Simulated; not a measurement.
# ReHfO3, BLYP: a self-consistent calculation at fixed positions

Program: an electronic-structure code (development build), plane waves with its own PAW datasets. The cell is a known structure type with other elements put in, at an estimated volume. It was generated, and needn't be a real material.

## Input

Lengths are in Å, energies in eV and positions fractional. Keys for the starting density, mixing and convergence are left out.

```yaml
crystal:
  lattice:
    - [3.776342, 0.0, 0.0]
    - [0.0, 3.776342, 0.0]
    - [0.0, 0.0, 3.776342]
  atoms:
    - { symbol: Re, position: [0.5, 0.5, 0.5] }
    - { symbol: Hf, position: [0.0, 0.0, 0.0] }
    - { symbol: O, position: [0.5, 0.0, 0.0] }
    - { symbol: O, position: [0.0, 0.5, 0.0] }
    - { symbol: O, position: [0.0, 0.0, 0.5] }
kpoints:
  mp_grid: { grid: [5, 5, 5], shift: [0.0, 0.0, 0.0] }
magnetization:
  spin_polarized: false
scf:
  occupations: { method: fermi_dirac, width: 0.1001 }
  lower_state_search: "off"
hamiltonian:
  pseudopotentials: { kind: paw }
  xc: blyp
basis:
  ecutwfc: 420
```

## Result

- Free energy: -28340.3864 eV per cell, -5668.0773 eV per atom (its zero depends on the PAW datasets)
- Energy extrapolated to zero smearing: -28340.2819 eV per cell
- Valence electrons: 59
- k-points at the start of the run: 10
- Spin: not polarised

Electrons near each atom are the smooth valence density's integral over a sphere (radii in Å: Re 1.40, Hf 1.40, O 0.95). The spheres may overlap, only waves up to 11 Å⁻¹ are summed, and the values aren't ionic charges.

| Atom | Electrons |
|---|---|
| Re 1 | 13.12 |
| Hf 2 | 26.12 |
| O 3 | 5.91 |
| O 4 | 5.91 |
| O 5 | 5.91 |

Long-wave Fourier components of the smooth valence density, as its integral over the cell times exp(-iG·r), in electrons:

| h k l | d, Å | Re | Im |
|---|---|---|---|
| 0 0 1 | 3.776 | 14.8 | 0.00 |
| 0 1 0 | 3.776 | 14.8 | 0.00 |
| 1 0 0 | 3.776 | 14.8 | 0.00 |
| 0 1 1 | 2.670 | 19.2 | 0.00 |
| 0 1 -1 | 2.670 | 19.2 | 0.00 |
| 1 0 1 | 2.670 | 19.2 | 0.00 |
| 1 0 -1 | 2.670 | 19.2 | 0.00 |
| 1 1 0 | 2.670 | 19.2 | 0.00 |
| 1 -1 0 | 2.670 | 19.2 | 0.00 |
| 1 1 1 | 2.180 | -2.24 | 0.00 |
| 1 1 -1 | 2.180 | -2.24 | 0.00 |
| 1 -1 1 | 2.180 | -2.24 | 0.00 |
| 1 -1 -1 | 2.180 | -2.24 | 0.00 |
| 0 0 2 | 1.888 | 24.2 | 0.00 |

This state isn't known to be the ground state.
